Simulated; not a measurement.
# F6CuFe, a composed functional: a self-consistent calculation at fixed positions

Program: an electronic-structure code (development build), plane waves with its own PAW datasets. The cell is a known structure type with other elements put in, at an estimated volume. It was generated, and needn't be a real material.

## Input

Lengths are in Å, energies in eV and positions fractional. Keys for the starting density, mixing and convergence are left out.

```yaml
crystal:
  lattice:
    - [2.85507889, 1.42987916, 4.05298878]
    - [-2.14963747, 4.3437435, 0.0]
    - [-2.36932199, 1.42987916, 4.05298878]
  atoms:
    - { symbol: F, position: [0.748, 0.247, 0.123] }
    - { symbol: F, position: [0.252, 0.753, 0.877] }
    - { symbol: F, position: [0.737, 0.61, 0.529] }
    - { symbol: F, position: [0.263, 0.39, 0.471] }
    - { symbol: Cu, position: [0.5, 0.5, 0.0] }
    - { symbol: Fe, position: [0.0, 0.0, 0.0] }
    - { symbol: F, position: [0.25, 0.133, 0.114] }
    - { symbol: F, position: [0.75, 0.867, 0.886] }
kpoints:
  mp_grid: { grid: [4, 5, 5], shift: [0.5, 0.5, 0.0] }
magnetization:
  spin_polarized: false
scf:
  occupations: { method: fermi_dirac }
  lower_state_search: "off"
hamiltonian:
  pseudopotentials: { kind: paw }
  xc: { exchange: { b88: 0.76, slater: 0.24 }, correlation: pbe }
basis:
  ecutwfc: 420
```

## Result

- Free energy: -15890.1210 eV per cell, -1986.2651 eV per atom (its zero depends on the PAW datasets)
- Energy extrapolated to zero smearing: -15889.9266 eV per cell
- Valence electrons: 77
- k-points at the start of the run: 50
- Spin: not polarised

Electrons near each atom are the smooth valence density's integral over a sphere (radii in Å: F 0.96, Cu 1.40, Fe 1.40). The spheres may overlap, only waves up to 11 Å⁻¹ are summed, and the values aren't ionic charges.

| Atom | Electrons |
|---|---|
| F 1 | 6.70 |
| F 2 | 6.70 |
| F 3 | 6.66 |
| F 4 | 6.66 |
| Cu 5 | 19.97 |
| Fe 6 | 16.51 |
| F 7 | 6.70 |
| F 8 | 6.70 |

Long-wave Fourier components of the smooth valence density, as its integral over the cell times exp(-iG·r), in electrons:

| h k l | d, Å | Re | Im |
|---|---|---|---|
| 1 0 0 | 4.395 | -4.31 | 0.00 |
| 0 1 0 | 4.096 | -4.16 | 0.00 |
| 1 0 1 | 4.053 | -3.98 | 0.00 |
| 0 1 1 | 3.998 | -3.40 | 0.00 |
| 0 0 1 | 3.678 | 33.4 | 0.00 |
| 1 1 1 | 3.527 | 32.5 | 0.00 |
| 1 -1 0 | 3.525 | 32.4 | 0.00 |
| 1 1 0 | 2.652 | 20.7 | 0.00 |
| 1 -1 -1 | 2.597 | 18.2 | 0.00 |
| 2 0 1 | 2.570 | 18.6 | 0.00 |
| 1 -1 1 | 2.496 | 12.0 | 0.00 |
| 1 1 2 | 2.451 | 8.19 | 0.00 |
| 0 2 1 | 2.422 | 8.73 | 0.00 |
| 1 0 -1 | 2.291 | -1.12 | 0.00 |

This state isn't known to be the ground state.
